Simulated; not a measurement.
# Y2Tl2Pt2ScAu2In, r2SCAN: a self-consistent calculation at fixed positions

Program: an electronic-structure code (development build), plane waves with its own PAW datasets. The cell is a stack of two films. It was generated, and needn't be a real material.

## Input

Lengths are in Å, energies in eV and positions fractional. Keys for the starting density, mixing and convergence are left out.

```yaml
crystal:
  lattice:
    - [4.578706, 0.026718, 0.033431]
    - [2.266215, -4.095679, 0.025464]
    - [0.087453, -0.026427, 12.53936]
  atoms:
    - { symbol: "Y", position: [0.009425, 0.306296, 0.222997] }
    - { symbol: "Y", position: [0.311654, 0.632748, 0.5389] }
    - { symbol: Tl, position: [0.307194, 0.659495, 0.082347] }
    - { symbol: Tl, position: [0.658506, 0.019035, 0.37122] }
    - { symbol: Pt, position: [0.658109, 0.955666, 0.161874] }
    - { symbol: Pt, position: [0.997629, 0.328072, 0.462346] }
    - { symbol: Sc, position: [0.521776, 0.583418, 0.755276] }
    - { symbol: Au, position: [0.215206, 0.162991, 0.671572] }
    - { symbol: Au, position: [0.800283, 0.949641, 0.83884] }
    - { symbol: In, position: [0.160915, 0.26816, 0.915581] }
kpoints:
  mp_grid: { grid: [5, 5, 2], shift: [0.5, 0.5, 0.5] }
magnetization:
  spin_polarized: false
scf:
  occupations: { method: fermi_dirac, width: 0.0132 }
  lower_state_search: "off"
hamiltonian:
  pseudopotentials: { kind: paw }
  xc: r2scan
basis:
  ecutwfc: 500
```

## Result

- Free energy: -89794.1421 eV per cell, -8979.4142 eV per atom (its zero depends on the PAW datasets)
- Energy extrapolated to zero smearing: -89794.1401 eV per cell
- Valence electrons: 146
- k-points at the start of the run: 25
- Spin: not polarised

Electrons near each atom are the smooth valence density's integral over a sphere (radii in Å: Y 1.40, Tl 1.40, Pt 1.40, Sc 1.40, Au 1.40, In 1.40). The spheres may overlap, only waves up to 11 Å⁻¹ are summed, and the values aren't ionic charges.

| Atom | Electrons |
|---|---|
| Y 1 | 8.96 |
| Y 2 | 8.98 |
| Tl 3 | 11.39 |
| Tl 4 | 11.46 |
| Pt 5 | 17.18 |
| Pt 6 | 17.12 |
| Sc 7 | 9.54 |
| Au 8 | 17.98 |
| Au 9 | 17.91 |
| In 10 | 11.43 |

Long-wave Fourier components of the smooth valence density, as its integral over the cell times exp(-iG·r), in electrons:

| h k l | d, Å | Re | Im |
|---|---|---|---|
| 0 0 1 | 12.538 | -1.72 | 6.90 |
| 0 0 2 | 6.269 | -8.93 | -1.08 |
| 0 0 3 | 4.179 | -26.9 | -12.5 |
| 0 1 0 | 4.109 | 17.3 | -16.5 |
| 1 0 0 | 4.019 | 7.36 | -3.23 |
| 1 1 0 | 3.980 | -20.6 | -1.51 |
| 0 1 1 | 3.910 | 12.8 | 13.6 |
| 0 1 -1 | 3.900 | 5.74 | 16.1 |
| 1 0 1 | 3.839 | 7.74 | 8.64 |
| 1 0 -1 | 3.816 | -23.0 | 4.26 |
| 1 1 1 | 3.809 | 9.73 | 22.8 |
| 1 1 -1 | 3.778 | -5.66 | 11.9 |
| 0 1 2 | 3.443 | -9.33 | 3.49 |
| 0 1 -2 | 3.430 | -27.2 | -6.75 |

This state isn't known to be the ground state.
